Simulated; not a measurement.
# S2O8Cd2, r2SCAN: a self-consistent calculation at fixed positions

Program: an electronic-structure code (development build), plane waves with its own PAW datasets. The cell is a known structure type with other elements put in, at an estimated volume. It was generated, and needn't be a real material.

## Input

Lengths are in Å, energies in eV and positions fractional. Keys for the starting density, mixing and convergence are left out.

```yaml
crystal:
  lattice:
    - [9.299762, 0.0, 0.0]
    - [0.0, 7.186667, 0.0]
    - [-0.56794, 0.0, 5.063275]
  atoms:
    - { symbol: S, position: [0.32, 0.25, 0.98] }
    - { symbol: S, position: [0.68, 0.75, 0.02] }
    - { symbol: O, position: [0.38, 0.25, 0.71] }
    - { symbol: O, position: [0.62, 0.75, 0.29] }
    - { symbol: Cd, position: [0.0, 0.0, 0.0] }
    - { symbol: Cd, position: [0.0, 0.5, 0.0] }
    - { symbol: O, position: [0.15, 0.25, 0.92] }
    - { symbol: O, position: [0.85, 0.75, 0.08] }
    - { symbol: O, position: [0.38, 0.07, 0.12] }
    - { symbol: O, position: [0.62, 0.57, 0.88] }
    - { symbol: O, position: [0.62, 0.93, 0.88] }
    - { symbol: O, position: [0.38, 0.43, 0.12] }
kpoints:
  mp_grid: { grid: [2, 3, 4], shift: [0.5, 0.5, 0.0] }
magnetization:
  spin_polarized: false
scf:
  occupations: { method: fermi_dirac }
  lower_state_search: "off"
hamiltonian:
  pseudopotentials: { kind: paw }
  xc: r2scan
basis:
  ecutwfc: 500
```

## Result

- Free energy: -22882.2445 eV per cell, -1906.8537 eV per atom (its zero depends on the PAW datasets)
- Energy extrapolated to zero smearing: -22882.0849 eV per cell
- Valence electrons: 100
- k-points at the start of the run: 8
- Spin: not polarised

Electrons near each atom are the smooth valence density's integral over a sphere (radii in Å: S 1.32, O 0.95, Cd 1.40). The spheres may overlap, only waves up to 11 Å⁻¹ are summed, and the values aren't ionic charges.

| Atom | Electrons |
|---|---|
| S 1 | 8.72 |
| S 2 | 8.72 |
| O 3 | 5.71 |
| O 4 | 5.71 |
| Cd 5 | 18.43 |
| Cd 6 | 18.43 |
| O 7 | 5.80 |
| O 8 | 5.80 |
| O 9 | 5.70 |
| O 10 | 5.70 |
| O 11 | 5.70 |
| O 12 | 5.70 |

Long-wave Fourier components of the smooth valence density, as the integral over the cell of the density times exp(-iG·r), in electrons:

| h k l | d, Å | Re | Im |
|---|---|---|---|
| 1 0 0 | 9.242 | 13.8 | 0.00 |
| 1 1 0 | 5.673 | -31.1 | 0.00 |
| 1 -1 0 | 5.673 | 31.1 | 0.00 |
| 0 0 1 | 5.063 | 64.5 | 0.00 |
| 1 0 -1 | 4.665 | 23.9 | 0.00 |
| 2 0 0 | 4.621 | 26.7 | 0.00 |
| 1 0 1 | 4.246 | 27.3 | 0.00 |
| 0 1 1 | 4.139 | 9.87 | 0.00 |
| 0 1 -1 | 4.139 | -9.87 | 0.00 |
| 1 1 -1 | 3.913 | -15.2 | 0.00 |
| 1 -1 -1 | 3.913 | 15.2 | 0.00 |
| 2 1 0 | 3.887 | 13.6 | 0.00 |
| 2 -1 0 | 3.887 | -13.6 | 0.00 |
| 1 1 1 | 3.655 | -15.0 | 0.00 |

This state isn't known to be the ground state.
